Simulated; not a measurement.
# Si2Ni2Yb, PBE: a self-consistent calculation at fixed positions

Program: an electronic-structure code (development build), plane waves with its own PAW datasets. The cell is a known structure type with other elements put in, then strained and with its atoms displaced. It was generated, and needn't be a real material.

## Input

Lengths are in Å, energies in eV and positions fractional. Keys for the starting density, mixing and convergence are left out.

```yaml
crystal:
  lattice:
    - [-0.054606, 3.783417, -0.050388]
    - [3.890855, -0.054606, 0.004076]
    - [1.913278, 1.92433, -4.558274]
  atoms:
    - { symbol: Si, position: [0.359735, 0.362965, 0.259702] }
    - { symbol: Si, position: [0.646768, 0.698154, 0.676669] }
    - { symbol: Ni, position: [0.269234, 0.796262, 0.502563] }
    - { symbol: Ni, position: [0.790123, 0.237118, 0.465443] }
    - { symbol: Yb, position: [0.975627, 0.986684, 0.974469] }
kpoints:
  mp_grid: { grid: [5, 5, 4], shift: [0.5, 0.0, 0.5] }
magnetization:
  spin_polarized: false
scf:
  occupations: { method: fermi_dirac }
  lower_state_search: "off"
hamiltonian:
  pseudopotentials: { kind: paw }
  xc: pbe
basis:
  ecutwfc: 420
```

## Result

- Free energy: -26747.1590 eV per cell, -5349.4318 eV per atom (its zero depends on the PAW datasets)
- Energy extrapolated to zero smearing: -26747.0765 eV per cell
- Valence electrons: 68
- k-points at the start of the run: 50
- Spin: not polarised

Electrons near each atom are the smooth valence density's integral over a sphere (radii in Å: Si 1.40, Ni 1.38, Yb 1.40). The spheres may overlap, only waves up to 11 Å⁻¹ are summed, and the values aren't ionic charges.

| Atom | Electrons |
|---|---|
| Si 1 | 4.39 |
| Si 2 | 4.82 |
| Ni 3 | 18.73 |
| Ni 4 | 18.74 |
| Yb 5 | 22.20 |

Long-wave Fourier components of the smooth valence density, as its integral over the cell times exp(-iG·r), in electrons:

| h k l | d, Å | Re | Im |
|---|---|---|---|
| 0 0 1 | 4.534 | -12.8 | -0.20 |
| 0 1 0 | 3.577 | 21.8 | 1.28 |
| 0 1 1 | 3.573 | 6.30 | 4.41 |
| 1 0 1 | 3.523 | 16.7 | 5.07 |
| 1 0 0 | 3.458 | 17.5 | 2.42 |
| 1 -1 0 | 2.751 | -8.09 | 3.50 |
| 1 1 1 | 2.674 | -9.01 | 10.6 |
| 1 0 2 | 2.392 | 9.23 | 6.68 |
| 0 1 -1 | 2.389 | 13.1 | -1.07 |
| 0 1 2 | 2.385 | 23.3 | 6.57 |
| 1 -1 1 | 2.373 | 36.8 | 3.41 |
| 1 0 -1 | 2.331 | 10.3 | 0.98 |
| 1 -1 -1 | 2.331 | 35.1 | -5.27 |
| 1 1 2 | 2.321 | 33.4 | 5.16 |

This state isn't known to be the ground state.
